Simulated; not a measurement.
# Li2Be2Ga2O6, PBE: a self-consistent calculation at fixed positions

Program: an electronic-structure code (development build), plane waves with its own PAW datasets. The cell is disordered. It was generated, and needn't be a real material.

## Input

Lengths are in Å, energies in eV and positions fractional. Keys for the starting density, mixing and convergence are left out.

```yaml
crystal:
  lattice:
    - [4.337368, 0.474281, 0.51983]
    - [0.065387, 5.77975, -0.554504]
    - [1.038519, 1.181322, 5.512758]
  atoms:
    - { symbol: Li, position: [0.342776, 0.608759, 0.812583] }
    - { symbol: Li, position: [0.036356, 0.556382, 0.486961] }
    - { symbol: Be, position: [0.368628, 0.971983, 0.54862] }
    - { symbol: Be, position: [0.60202, 0.2874, 0.564385] }
    - { symbol: Ga, position: [0.522136, 0.327485, 0.155611] }
    - { symbol: Ga, position: [0.424563, 0.870813, 0.135864] }
    - { symbol: O, position: [0.798126, 0.088448, 0.861267] }
    - { symbol: O, position: [0.921258, 0.708602, 0.142759] }
    - { symbol: O, position: [0.066556, 0.178801, 0.390729] }
    - { symbol: O, position: [0.804226, 0.608939, 0.898088] }
    - { symbol: O, position: [0.857008, 0.933591, 0.355374] }
    - { symbol: O, position: [0.05635, 0.299086, 0.07618] }
kpoints:
  mp_grid: { grid: [4, 3, 4], shift: [0.0, 0.0, 0.5] }
magnetization:
  spin_polarized: false
scf:
  occupations: { method: fermi_dirac }
  lower_state_search: "off"
hamiltonian:
  pseudopotentials: { kind: paw }
  xc: pbe
basis:
  ecutwfc: 420
```

## Result

- Free energy: -11549.3197 eV per cell, -962.4433 eV per atom (its zero depends on the PAW datasets)
- Energy extrapolated to zero smearing: -11549.2261 eV per cell
- Valence electrons: 72
- k-points at the start of the run: 24
- Spin: not polarised

Electrons near each atom are the smooth valence density's integral over a sphere (radii in Å: Li 1.40, Be 1.31, Ga 1.40, O 0.95). The spheres may overlap, only waves up to 11 Å⁻¹ are summed, and the values aren't ionic charges.

| Atom | Electrons |
|---|---|
| Li 1 | 2.87 |
| Li 2 | 2.75 |
| Be 3 | 1.52 |
| Be 4 | 1.52 |
| Ga 5 | 11.92 |
| Ga 6 | 11.81 |
| O 7 | 5.38 |
| O 8 | 5.41 |
| O 9 | 5.46 |
| O 10 | 5.44 |
| O 11 | 5.41 |
| O 12 | 5.38 |

Long-wave Fourier components of the smooth valence density, as its integral over the cell times exp(-iG·r), in electrons:

| h k l | d, Å | Re | Im |
|---|---|---|---|
| 0 1 0 | 5.752 | 4.07 | -2.56 |
| 0 0 1 | 5.421 | 18.5 | -22.0 |
| 1 0 0 | 4.159 | 0.40 | 6.70 |
| 0 1 1 | 4.127 | -6.66 | -2.75 |
| 1 0 1 | 3.932 | -13.5 | 8.51 |
| 0 1 -1 | 3.785 | -1.93 | 6.63 |
| 1 1 0 | 3.497 | -2.03 | 0.45 |
| 1 1 1 | 3.470 | -3.04 | -0.34 |
| 1 -1 0 | 3.256 | 0.87 | 0.52 |
| 1 -1 1 | 3.061 | -10.4 | -6.11 |
| 1 0 -1 | 2.899 | -4.20 | -1.55 |
| 0 2 0 | 2.876 | -7.89 | 5.63 |
| 0 0 2 | 2.710 | -1.60 | -6.35 |
| 1 0 2 | 2.676 | -1.94 | 15.4 |

This state isn't known to be the ground state.
